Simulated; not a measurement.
# Os4S8, PBE: a self-consistent calculation at fixed positions

Program: an electronic-structure code (development build), plane waves with its own PAW datasets. The cell is disordered. It was generated, and needn't be a real material.

## Input

Lengths are in Å, energies in eV and positions fractional. Keys for the starting density, mixing and convergence are left out.

```yaml
crystal:
  lattice:
    - [4.878757, -0.852575, 0.300527]
    - [-0.529277, 6.884899, -1.38768]
    - [1.652404, -1.711373, 6.168203]
  atoms:
    - { symbol: Os, position: [0.659543, 0.294976, 0.747729] }
    - { symbol: Os, position: [0.6379, 0.17782, 0.236422] }
    - { symbol: Os, position: [0.931893, 0.7994, 0.009259] }
    - { symbol: Os, position: [0.323262, 0.775584, 0.242536] }
    - { symbol: S, position: [0.323959, 0.532606, 0.756466] }
    - { symbol: S, position: [0.485713, 0.895316, 0.816763] }
    - { symbol: S, position: [0.268317, 0.477816, 0.392364] }
    - { symbol: S, position: [0.957662, 0.452738, 0.058967] }
    - { symbol: S, position: [0.073938, 0.119413, 0.375742] }
    - { symbol: S, position: [0.189343, 0.176695, 0.019243] }
    - { symbol: S, position: [0.97786, 0.020589, 0.693753] }
    - { symbol: S, position: [0.758374, 0.590456, 0.472559] }
kpoints:
  mp_grid: { grid: [4, 3, 3], shift: [0.5, 0.5, 0.5] }
magnetization:
  spin_polarized: false
scf:
  occupations: { method: fermi_dirac }
  lower_state_search: "off"
hamiltonian:
  pseudopotentials: { kind: paw }
  xc: pbe
basis:
  ecutwfc: 420
```

## Result

- Free energy: -52737.8262 eV per cell, -4394.8189 eV per atom (its zero depends on the PAW datasets)
- Energy extrapolated to zero smearing: -52737.6346 eV per cell
- Valence electrons: 112
- k-points at the start of the run: 18
- Spin: not polarised

Electrons near each atom are the smooth valence density's integral over a sphere (radii in Å: Os 1.40, S 1.32). The spheres may overlap, only waves up to 11 Å⁻¹ are summed, and the values aren't ionic charges.

| Atom | Electrons |
|---|---|
| Os 1 | 14.50 |
| Os 2 | 14.62 |
| Os 3 | 14.58 |
| Os 4 | 14.48 |
| S 5 | 5.47 |
| S 6 | 5.38 |
| S 7 | 5.37 |
| S 8 | 5.51 |
| S 9 | 5.46 |
| S 10 | 5.55 |
| S 11 | 5.33 |
| S 12 | 5.33 |

Long-wave Fourier components of the smooth valence density, as the integral over the cell of the density times exp(-iG·r), in electrons:

| h k l | d, Å | Re | Im |
|---|---|---|---|
| 0 1 0 | 6.228 | 4.67 | -2.69 |
| 0 0 1 | 5.669 | 12.8 | -10.1 |
| 0 1 -1 | 5.428 | -1.29 | 15.0 |
| 1 0 0 | 4.623 | -1.90 | 5.88 |
| 1 -1 1 | 4.374 | 3.86 | 4.76 |
| 1 0 1 | 4.173 | -1.43 | 2.94 |
| 1 -1 0 | 3.935 | -14.1 | -8.74 |
| 0 1 1 | 3.539 | 12.9 | 1.77 |
| 1 1 0 | 3.524 | 18.6 | 10.7 |
| 0 2 -1 | 3.365 | -0.51 | -0.93 |
| 1 0 -1 | 3.188 | 16.7 | 1.18 |
| 1 -2 1 | 3.183 | 3.11 | 2.53 |
| 1 -1 2 | 3.128 | 26.7 | -2.84 |
| 0 2 0 | 3.114 | -20.0 | 1.94 |

This state isn't known to be the ground state.
